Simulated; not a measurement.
# Si4, PBE: a self-consistent calculation at fixed positions

Program: an electronic-structure code (development build), plane waves with its own PAW datasets. The cell is a known structure type with other elements put in, then strained and with its atoms displaced. It was generated, and needn't be a real material.

## Input

Lengths are in Å, energies in eV and positions fractional. Keys for the starting density, mixing and convergence are left out.

```yaml
crystal:
  lattice:
    - [2.174637, 3.712452, -0.041503]
    - [2.143546, -3.694096, 0.015402]
    - [0.026107, 0.033604, -4.321168]
  atoms:
    - { symbol: Si, position: [0.132062, 0.846306, 0.962581] }
    - { symbol: Si, position: [0.350112, 0.65925, 0.436346] }
    - { symbol: Si, position: [0.88148, 0.16335, 0.101773] }
    - { symbol: Si, position: [0.681155, 0.367598, 0.566912] }
kpoints:
  mp_grid: { grid: [5, 5, 4], shift: [0.0, 0.5, 0.5] }
magnetization:
  spin_polarized: false
scf:
  occupations: { method: gaussian, width: 0.0797 }
  lower_state_search: "off"
hamiltonian:
  pseudopotentials: { kind: paw }
  xc: pbe
basis:
  ecutwfc: 420
```

## Result

- Free energy: -2540.7203 eV per cell, -635.1801 eV per atom (its zero depends on the PAW datasets)
- Energy extrapolated to zero smearing: -2540.7165 eV per cell
- Valence electrons: 16
- k-points at the start of the run: 50
- Spin: not polarised

Electrons near each atom are the smooth valence density's integral over a sphere (radii in Å: Si 1.40). The spheres may overlap, only waves up to 11 Å⁻¹ are summed, and the values aren't ionic charges.

| Atom | Electrons |
|---|---|
| Si 1 | 3.41 |
| Si 2 | 3.39 |
| Si 3 | 3.50 |
| Si 4 | 3.33 |

Long-wave Fourier components of the smooth valence density, as its integral over the cell times exp(-iG·r), in electrons:

| h k l | d, Å | Re | Im |
|---|---|---|---|
| 0 0 1 | 4.321 | -0.11 | -0.76 |
| 1 0 0 | 3.744 | 0.73 | 0.07 |
| 0 1 0 | 3.717 | -0.22 | 0.12 |
| 1 -1 0 | 3.703 | -1.94 | 0.04 |
| 1 0 1 | 2.855 | 1.84 | -0.43 |
| 1 -1 1 | 2.833 | 1.65 | -0.10 |
| 0 1 1 | 2.821 | 1.70 | -0.19 |
| 0 1 -1 | 2.814 | 1.84 | 0.21 |
| 1 0 -1 | 2.804 | 1.92 | -0.01 |
| 1 -1 -1 | 2.790 | -0.99 | -0.20 |
| 0 0 2 | 2.160 | 0.47 | -0.10 |
| 1 1 0 | 2.159 | 0.68 | -0.09 |
| 2 -1 0 | 2.151 | 0.03 | -0.02 |
| 1 -2 0 | 2.135 | 0.05 | 0.02 |

This state isn't known to be the ground state.
